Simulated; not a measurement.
# F12Bi2Ag, a composed functional: a self-consistent calculation at fixed positions

Program: an electronic-structure code (development build), plane waves with its own PAW datasets. The cell matches entry 4331385 of the Crystallography Open Database, at 1.006 times its volume per atom.

## Input

Lengths are in Å, energies in eV and positions fractional. Keys for the starting density, mixing and convergence are left out.

```yaml
crystal:
  lattice:
    - [5.22784, 0.0, 0.0]
    - [2.355163, 5.069121, 0.0]
    - [0.167145, 2.296673, 8.64957]
  atoms:
    - { symbol: F, position: [0.323, 0.245, 0.223] }
    - { symbol: F, position: [0.677, 0.755, 0.777] }
    - { symbol: F, position: [0.134, 0.789, 0.286] }
    - { symbol: F, position: [0.866, 0.211, 0.714] }
    - { symbol: F, position: [0.682, 0.764, 0.126] }
    - { symbol: F, position: [0.318, 0.236, 0.874] }
    - { symbol: F, position: [0.771, 0.237, 0.37] }
    - { symbol: F, position: [0.229, 0.763, 0.63] }
    - { symbol: Bi, position: [0.7261, 0.01872, 0.22639] }
    - { symbol: Bi, position: [0.2739, 0.98128, 0.77361] }
    - { symbol: F, position: [0.684, 0.773, 0.427] }
    - { symbol: F, position: [0.316, 0.227, 0.573] }
    - { symbol: F, position: [0.8, 0.25, 0.048] }
    - { symbol: F, position: [0.2, 0.75, 0.952] }
    - { symbol: Ag, position: [0.5, 0.5, 0.5] }
kpoints:
  mp_grid: { grid: [4, 4, 2], shift: [0.5, 0.0, 0.0] }
magnetization:
  spin_polarized: false
scf:
  occupations: { method: gaussian, width: 0.0201 }
  lower_state_search: "off"
hamiltonian:
  pseudopotentials: { kind: paw }
  xc: { exchange: slater, correlation: none }
basis:
  ecutwfc: 420
```

## Result

- Free energy: -40335.0070 eV per cell, -2689.0005 eV per atom (its zero depends on the PAW datasets)
- Energy extrapolated to zero smearing: -40335.0051 eV per cell
- Valence electrons: 133
- k-points at the start of the run: 16
- Spin: not polarised

Electrons near each atom are the smooth valence density's integral over a sphere (radii in Å: F 0.96, Bi 1.40, Ag 1.40). The spheres may overlap, only waves up to 11 Å⁻¹ are summed, and the values aren't ionic charges.

| Atom | Electrons |
|---|---|
| F 1 | 6.64 |
| F 2 | 6.64 |
| F 3 | 6.65 |
| F 4 | 6.65 |
| F 5 | 6.64 |
| F 6 | 6.64 |
| F 7 | 6.64 |
| F 8 | 6.64 |
| Bi 9 | 13.50 |
| Bi 10 | 13.50 |
| F 11 | 6.65 |
| F 12 | 6.65 |
| F 13 | 6.63 |
| F 14 | 6.63 |
| Ag 15 | 17.87 |

Long-wave Fourier components of the smooth valence density, as the integral over the cell of the density times exp(-iG·r), in electrons:

| h k l | d, Å | Re | Im |
|---|---|---|---|
| 0 0 1 | 8.650 | -13.4 | 0.00 |
| 0 1 0 | 4.899 | 13.5 | 0.00 |
| 0 1 1 | 4.827 | 15.2 | 0.00 |
| 1 0 0 | 4.720 | -20.7 | 0.00 |
| 1 1 0 | 4.499 | 14.8 | 0.00 |
| 0 0 2 | 4.325 | -10.6 | 0.00 |
| 1 0 -1 | 4.317 | -10.2 | 0.00 |
| 1 1 1 | 4.254 | 10.5 | 0.00 |
| 1 0 1 | 3.989 | 39.1 | 0.00 |
| 0 1 -1 | 3.859 | 16.2 | 0.00 |
| 1 1 -1 | 3.772 | -36.4 | 0.00 |
| 0 1 2 | 3.756 | -35.9 | 0.00 |
| 1 1 2 | 3.374 | 17.7 | 0.00 |
| 1 0 -2 | 3.349 | -15.1 | 0.00 |

This state isn't known to be the ground state.
